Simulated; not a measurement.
# Ag2O2Ni, a composed functional: a self-consistent calculation at fixed positions

Program: an electronic-structure code (development build), plane waves with its own PAW datasets. The cell is strained, with displaced atoms. It was generated, and needn't be a real material.

## Input

Lengths are in Å, energies in eV and positions fractional. Keys for the starting density, mixing and convergence are left out.

```yaml
crystal:
  lattice:
    - [2.958831, -0.006253, -0.019978]
    - [-1.484831, 2.573827, -0.012674]
    - [-1.536261, 0.787929, 8.10524]
  atoms:
    - { symbol: Ag, position: [0.178199, 0.692463, 0.625899] }
    - { symbol: Ag, position: [0.742779, 0.162575, 0.34792] }
    - { symbol: O, position: [0.395204, 0.603657, 0.117002] }
    - { symbol: O, position: [0.565091, 0.418169, 0.90217] }
    - { symbol: Ni, position: [0.977131, 0.931334, 0.981325], spin: 2.0 }
kpoints:
  mp_grid: { grid: [7, 7, 3], shift: [0, 0, 0] }
magnetization:
  spin_polarized: true
scf:
  occupations: { method: fermi_dirac, width: 0.0163 }
hamiltonian:
  pseudopotentials: { kind: paw }
  xc: { exchange: pbe, correlation: pbe, exx: { coeff: 0.139 } }
basis:
  ecutwfc: 420
```

## Result

- Free energy: -22152.2193 eV per cell, -4430.4439 eV per atom (its zero depends on the PAW datasets)
- Energy extrapolated to zero smearing: -22152.2192 eV per cell
- Valence electrons: 68
- k-points at the start of the run: 74
- Spin: collinear
- Total spin moment of the cell: about 0.8 μB

Electrons near each atom are the smooth valence density's integral over a sphere (radii in Å: Ag 1.40, O 0.95, Ni 1.38). The spheres may overlap, only waves up to 11 Å⁻¹ are summed, and the values aren't ionic charges. The spin moments are the program's own, from other spheres that don't overlap.

| Atom | Electrons | Spin moment, μB |
|---|---|---|
| Ag 1 | 18.01 | 0.00 |
| Ag 2 | 18.00 | -0.01 |
| O 3 | 5.59 | 0.07 |
| O 4 | 5.94 | 0.01 |
| Ni 5 | 19.41 | 0.67 |

Long-wave Fourier components of the smooth valence density, as the integral over the cell of the density times exp(-iG·r), in electrons:

| h k l | d, Å | Re | Im |
|---|---|---|---|
| 0 0 1 | 8.101 | 3.18 | -0.44 |
| 0 0 2 | 4.051 | 11.8 | 2.37 |
| 0 0 3 | 2.700 | 27.8 | 9.94 |
| 0 1 0 | 2.561 | 6.54 | 6.53 |
| 1 -1 -1 | 2.556 | 17.9 | -7.79 |
| 1 0 0 | 2.540 | 9.83 | 2.07 |
| 1 0 -1 | 2.515 | -9.35 | -3.30 |
| 1 -1 0 | 2.512 | -5.35 | 1.46 |
| 0 1 1 | 2.506 | -7.29 | -2.55 |
| 0 1 -1 | 2.382 | 17.4 | 9.07 |
| 1 -1 -2 | 2.369 | 13.4 | -11.0 |
| 1 0 1 | 2.341 | 16.1 | 6.64 |
| 1 0 -2 | 2.284 | 32.0 | 1.06 |
| 1 -1 1 | 2.269 | 33.9 | -3.17 |

This state isn't known to be the ground state.
